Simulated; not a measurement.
# Nb2S4Au, a composed functional: a self-consistent calculation at fixed positions

Program: an electronic-structure code (development build), plane waves with its own PAW datasets. The cell is a crystal's, with a point defect. It was generated, and needn't be a real material.

## Input

Lengths are in Å, energies in eV and positions fractional. Keys for the starting density, mixing and convergence are left out.

```yaml
crystal:
  lattice:
    - [3.412784, 0.059963, 0.06183]
    - [-1.654463, 3.058619, -0.049108]
    - [0.331113, -0.112501, 19.063385]
  atoms:
    - { symbol: Nb, position: [0.707734, 0.339692, 0.249994] }
    - { symbol: Nb, position: [0.353517, 0.690644, 0.755202] }
    - { symbol: S, position: [0.926571, 0.927804, 0.162873] }
    - { symbol: S, position: [0.01523, 0.961046, 0.327814] }
    - { symbol: S, position: [0.969399, 0.959362, 0.663565] }
    - { symbol: S, position: [0.020552, 0.977018, 0.848772] }
    - { symbol: Au, position: [0.360248, 0.72957, 0.986368] }
kpoints:
  mp_grid: { grid: [4, 4, 1], shift: [0, 0, 0] }
magnetization:
  spin_polarized: false
scf:
  occupations: { method: fermi_dirac, width: 0.1319 }
hamiltonian:
  pseudopotentials: { kind: paw }
  xc:
    exchange: pbe
    correlation: pbe
    exx: { coeff: 0.278, omega: 0.148 }
total_charge: -1
basis:
  ecutwfc: 420
```

## Result

The hybrid ran on the mesh above. Its free energy and density were then corrected to a 6×6×1 mesh, by adding the change that a PBE run showed between the two meshes.

- Free energy: -25869.9135 eV per cell, -3695.7019 eV per atom (its zero depends on the PAW datasets)
- Valence electrons: 70
- k-points at the start of the run: 10
- Spin: not polarised

Electrons near each atom are the smooth valence density's integral over a sphere (radii in Å: Nb 1.40, S 1.32, Au 1.40). The spheres may overlap, only waves up to 11 Å⁻¹ are summed, and the values aren't ionic charges.

| Atom | Electrons |
|---|---|
| Nb 1 | 11.29 |
| Nb 2 | 11.04 |
| S 3 | 5.37 |
| S 4 | 5.49 |
| S 5 | 5.31 |
| S 6 | 5.29 |
| Au 7 | 17.57 |

Long-wave Fourier components of the smooth valence density, as its integral over the cell times exp(-iG·r), in electrons:

| h k l | d, Å | Re | Im |
|---|---|---|---|
| 0 0 1 | 19.053 | 19.8 | 1.21 |
| 0 0 2 | 9.527 | -16.3 | 3.83 |
| 0 0 3 | 6.351 | 15.6 | 6.25 |
| 0 0 4 | 4.763 | 23.6 | 4.37 |
| 0 0 5 | 3.811 | 11.9 | 4.80 |
| 0 0 6 | 3.175 | 7.60 | 7.16 |
| 0 1 0 | 3.087 | 2.84 | 15.5 |
| 0 1 -1 | 3.053 | 11.0 | 11.2 |
| 0 1 1 | 3.041 | -13.7 | 13.2 |
| 1 0 0 | 3.030 | -3.08 | -6.83 |
| 1 0 1 | 3.004 | 5.66 | -11.9 |
| 1 0 -1 | 2.980 | -20.4 | -5.95 |
| 0 1 -2 | 2.948 | 1.62 | 9.69 |
| 1 -1 0 | 2.942 | -5.79 | 7.50 |

This state isn't known to be the ground state.
